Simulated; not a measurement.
# Li4Ir4B4, a composed functional: a self-consistent calculation at fixed positions

Program: an electronic-structure code (development build), plane waves with its own PAW datasets. The cell is strained, with displaced atoms. It was generated, and needn't be a real material.

## Input

Lengths are in Å, energies in eV and positions fractional. Keys for the starting density, mixing and convergence are left out.

```yaml
crystal:
  lattice:
    - [-0.01957, 4.532089, 2.98859]
    - [-0.001218, -4.578869, 3.058608]
    - [5.160598, 0.012899, -3.041386]
  atoms:
    - { symbol: Li, position: [0.503692, 0.563819, 0.034063] }
    - { symbol: Li, position: [0.988817, 0.528352, 0.5074] }
    - { symbol: Li, position: [0.016426, 0.494466, 0.99893] }
    - { symbol: Li, position: [0.983354, 0.027667, 0.495691] }
    - { symbol: Ir, position: [0.51038, 0.248672, 0.517467] }
    - { symbol: Ir, position: [0.253763, 0.980116, 0.997839] }
    - { symbol: Ir, position: [0.457599, 0.733954, 0.44547] }
    - { symbol: Ir, position: [0.718178, 0.984698, 0.008606] }
    - { symbol: B, position: [0.191119, 0.30638, 0.251377] }
    - { symbol: B, position: [0.545923, 0.966932, 0.231235] }
    - { symbol: B, position: [0.808579, 0.703311, 0.737271] }
    - { symbol: B, position: [0.461235, 0.080541, 0.765842] }
kpoints:
  mp_grid: { grid: [4, 4, 4], shift: [0.5, 0.5, 0.5] }
magnetization:
  spin_polarized: false
scf:
  occupations: { method: gaussian, width: 0.0147 }
  lower_state_search: "off"
hamiltonian:
  pseudopotentials: { kind: paw }
  xc: { exchange: r2scan, correlation: pbe }
basis:
  ecutwfc: 500
```

## Result

- Free energy: -49237.3794 eV per cell, -4103.1149 eV per atom (its zero depends on the PAW datasets)
- Energy extrapolated to zero smearing: -49237.3794 eV per cell
- Valence electrons: 92
- k-points at the start of the run: 32
- Spin: not polarised

Electrons near each atom are the smooth valence density's integral over a sphere (radii in Å: Li 1.40, Ir 1.40, B 1.15). The spheres may overlap, only waves up to 11 Å⁻¹ are summed, and the values aren't ionic charges.

| Atom | Electrons |
|---|---|
| Li 1 | 3.42 |
| Li 2 | 3.15 |
| Li 3 | 3.14 |
| Li 4 | 3.00 |
| Ir 5 | 16.56 |
| Ir 6 | 16.76 |
| Ir 7 | 16.47 |
| Ir 8 | 16.74 |
| B 9 | 3.25 |
| B 10 | 4.27 |
| B 11 | 3.11 |
| B 12 | 3.34 |

Long-wave Fourier components of the smooth valence density, as its integral over the cell times exp(-iG·r), in electrons:

| h k l | d, Å | Re | Im |
|---|---|---|---|
| 0 0 1 | 5.150 | 1.14 | -4.25 |
| 0 1 -1 | 4.558 | 20.2 | 4.23 |
| 1 -1 0 | 4.555 | -6.93 | 0.88 |
| 0 1 0 | 4.545 | 23.4 | 3.21 |
| 1 0 -1 | 4.514 | 20.5 | -2.11 |
| 1 0 0 | 4.486 | -27.0 | -2.56 |
| 1 -1 -1 | 3.419 | -11.1 | 1.43 |
| 1 -1 1 | 3.405 | 9.42 | 2.13 |
| 1 1 -1 | 3.023 | -2.17 | -0.82 |
| 0 1 -2 | 2.848 | 20.4 | 1.54 |
| 1 0 -2 | 2.841 | -16.3 | 1.36 |
| 0 1 1 | 2.839 | 19.3 | 3.21 |
| 1 0 1 | 2.820 | 9.78 | 3.59 |
| 1 -2 0 | 2.640 | 15.6 | -0.27 |

This state isn't known to be the ground state.
